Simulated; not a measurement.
# Cl4Ag2Si2, a composed functional: a self-consistent calculation at fixed positions

Program: an electronic-structure code (development build), plane waves with its own PAW datasets. The cell is a known structure type with other elements put in, at an estimated volume. It was generated, and needn't be a real material.

## Input

Lengths are in Å, energies in eV and positions fractional. Keys for the starting density, mixing and convergence are left out.

```yaml
crystal:
  lattice:
    - [4.601986, 3.654259, 0.0]
    - [4.601986, -3.654259, 0.0]
    - [0.0, 0.0, -5.536489]
  atoms:
    - { symbol: Cl, position: [0.6822, 0.9744, 0.76] }
    - { symbol: Cl, position: [0.3178, 0.0256, 0.26] }
    - { symbol: Cl, position: [0.9744, 0.6822, 0.24] }
    - { symbol: Cl, position: [0.0256, 0.3178, 0.74] }
    - { symbol: Ag, position: [0.5023, 0.5023, 0.0] }
    - { symbol: Ag, position: [0.4977, 0.4977, 0.5] }
    - { symbol: Si, position: [0.237, 0.763, 0.75] }
    - { symbol: Si, position: [0.763, 0.237, 0.25] }
kpoints:
  mp_grid: { grid: [2, 2, 2], shift: [0, 0, 0] }
magnetization:
  spin_polarized: false
scf:
  occupations: { method: fermi_dirac }
hamiltonian:
  pseudopotentials: { kind: paw }
  xc:
    exchange: pbe
    correlation: pbe
    exx: { coeff: 0.319, omega: 0.101 }
basis:
  ecutwfc: 420
```

## Result

The hybrid ran on the mesh above. Its free energy and density were then corrected to a 3×3×3 mesh, by adding the change that a PBE run showed between the two meshes.

- Free energy: -20779.7406 eV per cell, -2597.4676 eV per atom (its zero depends on the PAW datasets)
- Valence electrons: 74
- k-points at the start of the run: 6
- Spin: not polarised

Electrons near each atom are the smooth valence density's integral over a sphere (radii in Å: Cl 1.28, Ag 1.40, Si 1.40). The spheres may overlap, only waves up to 11 Å⁻¹ are summed, and the values aren't ionic charges.

| Atom | Electrons |
|---|---|
| Cl 1 | 6.10 |
| Cl 2 | 6.10 |
| Cl 3 | 6.10 |
| Cl 4 | 6.10 |
| Ag 5 | 18.13 |
| Ag 6 | 18.13 |
| Si 7 | 2.69 |
| Si 8 | 2.69 |

Long-wave Fourier components of the smooth valence density, as its integral over the cell times exp(-iG·r), in electrons:

| h k l | d, Å | Re | Im |
|---|---|---|---|
| 0 1 0 | 5.723 | -26.3 | 0.00 |
| 1 0 0 | 5.723 | -26.3 | 0.00 |
| 1 1 0 | 4.602 | 23.6 | 0.00 |
| 0 1 1 | 3.979 | 3.94 | 1.07 |
| 0 1 -1 | 3.979 | -3.94 | 1.07 |
| 1 0 1 | 3.979 | -3.94 | 1.07 |
| 1 0 -1 | 3.979 | 3.94 | 1.07 |
| 1 -1 0 | 3.654 | 21.1 | 0.00 |
| 1 1 1 | 3.539 | 0.00 | 0.10 |
| 1 1 -1 | 3.539 | 0.00 | 0.10 |
| 1 -1 1 | 3.050 | -13.7 | 0.00 |
| 1 -1 -1 | 3.050 | 13.7 | 0.00 |
| 0 2 0 | 2.862 | 24.9 | 0.00 |
| 2 0 0 | 2.862 | 24.9 | 0.00 |

This state isn't known to be the ground state.
